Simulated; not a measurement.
# Al2Ag2, r2SCAN with spin-orbit coupling: a self-consistent calculation at fixed positions

Program: an electronic-structure code (development build), plane waves with its own PAW datasets. The cell is strained, with displaced atoms. It was generated, and needn't be a real material.

## Input

Lengths are in Å, energies in eV and positions fractional. Keys for the starting density, mixing and convergence are left out.

```yaml
crystal:
  lattice:
    - [3.025533, -0.006533, -0.015809]
    - [-1.518424, 2.618451, 0.004819]
    - [-1.562265, 0.864263, 9.096513]
  atoms:
    - { symbol: Al, position: [0.328619, 0.6096, 0.11362] }
    - { symbol: Al, position: [0.542912, 0.353709, 0.893441] }
    - { symbol: Ag, position: [0.798839, 0.08704, 0.644548] }
    - { symbol: Ag, position: [0.06069, 0.886942, 0.348485] }
kpoints:
  mp_grid: { grid: [7, 7, 2], shift: [0.0, 0.5, 0.0] }
magnetization:
  noncollinear: true
  spin_orbit: true
scf:
  occupations: { method: fermi_dirac }
hamiltonian:
  pseudopotentials: { kind: paw_fr }
  xc: r2scan
basis:
  ecutwfc: 500
```

## Result

- Free energy: -16272.7577 eV per cell, -4068.1894 eV per atom (its zero depends on the PAW datasets)
- Energy extrapolated to zero smearing: -16272.7336 eV per cell
- Valence electrons: 44
- k-points at the start of the run: 50
- Spin: spinor wavefunctions, with every site's spin moment under 0.01 μB

Electrons near each atom are the smooth valence density's integral over a sphere (radii in Å: Al 1.40, Ag 1.40). The spheres may overlap, only waves up to 11 Å⁻¹ are summed, and the values aren't ionic charges.

| Atom | Electrons |
|---|---|
| Al 1 | 2.13 |
| Al 2 | 2.08 |
| Ag 3 | 18.02 |
| Ag 4 | 18.06 |

Long-wave Fourier components of the smooth valence density, as its integral over the cell times exp(-iG·r), in electrons:

| h k l | d, Å | Re | Im |
|---|---|---|---|
| 0 0 1 | 9.089 | -17.7 | -0.56 |
| 0 0 2 | 4.545 | -8.38 | -0.43 |
| 0 0 3 | 3.030 | 23.5 | 1.61 |
| 1 -1 -1 | 2.614 | 15.2 | 5.36 |
| 0 1 0 | 2.604 | 17.9 | 1.46 |
| 1 0 0 | 2.599 | 13.6 | 6.42 |
| 1 -1 0 | 2.573 | 2.54 | 0.97 |
| 1 0 -1 | 2.572 | 3.62 | 1.60 |
| 0 1 1 | 2.567 | -0.29 | -0.02 |
| 1 -1 -2 | 2.455 | -20.0 | -6.54 |
| 0 1 -1 | 2.444 | -20.2 | -1.22 |
| 1 0 1 | 2.432 | -18.8 | -9.39 |
| 1 0 -2 | 2.367 | -17.0 | -7.12 |
| 1 -1 1 | 2.357 | -16.4 | -6.61 |

This state isn't known to be the ground state.
